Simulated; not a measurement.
# As4Mn4Yb2, a composed functional: a self-consistent calculation at fixed positions

Program: an electronic-structure code (development build), plane waves with its own PAW datasets. The cell is strained, with displaced atoms. It was generated, and needn't be a real material.

## Input

Lengths are in Å, energies in eV and positions fractional. Keys for the starting density, mixing and convergence are left out.

```yaml
crystal:
  lattice:
    - [6.273288, 3.511825, 0.061138]
    - [-2.12362, 3.568159, -0.125267]
    - [0.153588, -0.149688, 6.698448]
  atoms:
    - { symbol: As, position: [0.189006, 0.473565, 0.234281] }
    - { symbol: As, position: [0.66298, 0.008483, 0.260966] }
    - { symbol: As, position: [0.324278, 0.956987, 0.742399] }
    - { symbol: As, position: [0.830329, 0.532692, 0.727901] }
    - { symbol: Mn, position: [0.147994, 0.485341, 0.645694] }
    - { symbol: Mn, position: [0.677508, 0.014374, 0.644022] }
    - { symbol: Mn, position: [0.344288, 0.949899, 0.351722] }
    - { symbol: Mn, position: [0.823171, 0.49339, 0.374963] }
    - { symbol: Yb, position: [0.966854, 0.997008, 0.00491] }
    - { symbol: Yb, position: [0.522399, 0.477247, 0.966018] }
kpoints:
  mp_grid: { grid: [3, 4, 3], shift: [0.5, 0.0, 0.0] }
magnetization:
  spin_polarized: false
scf:
  occupations: { method: fermi_dirac }
  lower_state_search: "off"
hamiltonian:
  pseudopotentials: { kind: paw }
  xc: { exchange: { slater: 0.37, pbe: 0.63 }, correlation: pbe }
basis:
  ecutwfc: 420
```

## Result

- Free energy: -62075.7564 eV per cell, -6207.5756 eV per atom (its zero depends on the PAW datasets)
- Energy extrapolated to zero smearing: -62075.3721 eV per cell
- Valence electrons: 168
- k-points at the start of the run: 19
- Spin: not polarised

Electrons near each atom are the smooth valence density's integral over a sphere (radii in Å: As 1.40, Mn 1.40, Yb 1.40). The spheres may overlap, only waves up to 11 Å⁻¹ are summed, and the values aren't ionic charges.

| Atom | Electrons |
|---|---|
| As 1 | 14.12 |
| As 2 | 14.32 |
| As 3 | 14.17 |
| As 4 | 14.52 |
| Mn 5 | 14.38 |
| Mn 6 | 14.47 |
| Mn 7 | 14.41 |
| Mn 8 | 14.41 |
| Yb 9 | 22.06 |
| Yb 10 | 22.07 |

Long-wave Fourier components of the smooth valence density, as its integral over the cell times exp(-iG·r), in electrons:

| h k l | d, Å | Re | Im |
|---|---|---|---|
| 1 0 0 | 7.186 | -1.22 | 8.70 |
| 0 0 1 | 6.689 | 6.08 | 4.88 |
| 1 0 1 | 4.936 | -2.80 | 2.19 |
| 1 0 -1 | 4.857 | 2.00 | 0.69 |
| 0 1 0 | 4.145 | -0.43 | 1.71 |
| 1 -1 0 | 3.631 | -11.0 | 2.02 |
| 0 1 -1 | 3.623 | 4.24 | 2.07 |
| 2 0 0 | 3.593 | -13.5 | 2.75 |
| 1 1 0 | 3.551 | -4.40 | 1.79 |
| 0 1 1 | 3.432 | -1.68 | -8.43 |
| 0 0 2 | 3.344 | -17.6 | 1.79 |
| 1 -1 1 | 3.276 | 61.0 | 2.75 |
| 1 1 -1 | 3.195 | 38.9 | 6.39 |
| 2 0 1 | 3.187 | 41.6 | 3.85 |

This state isn't known to be the ground state.
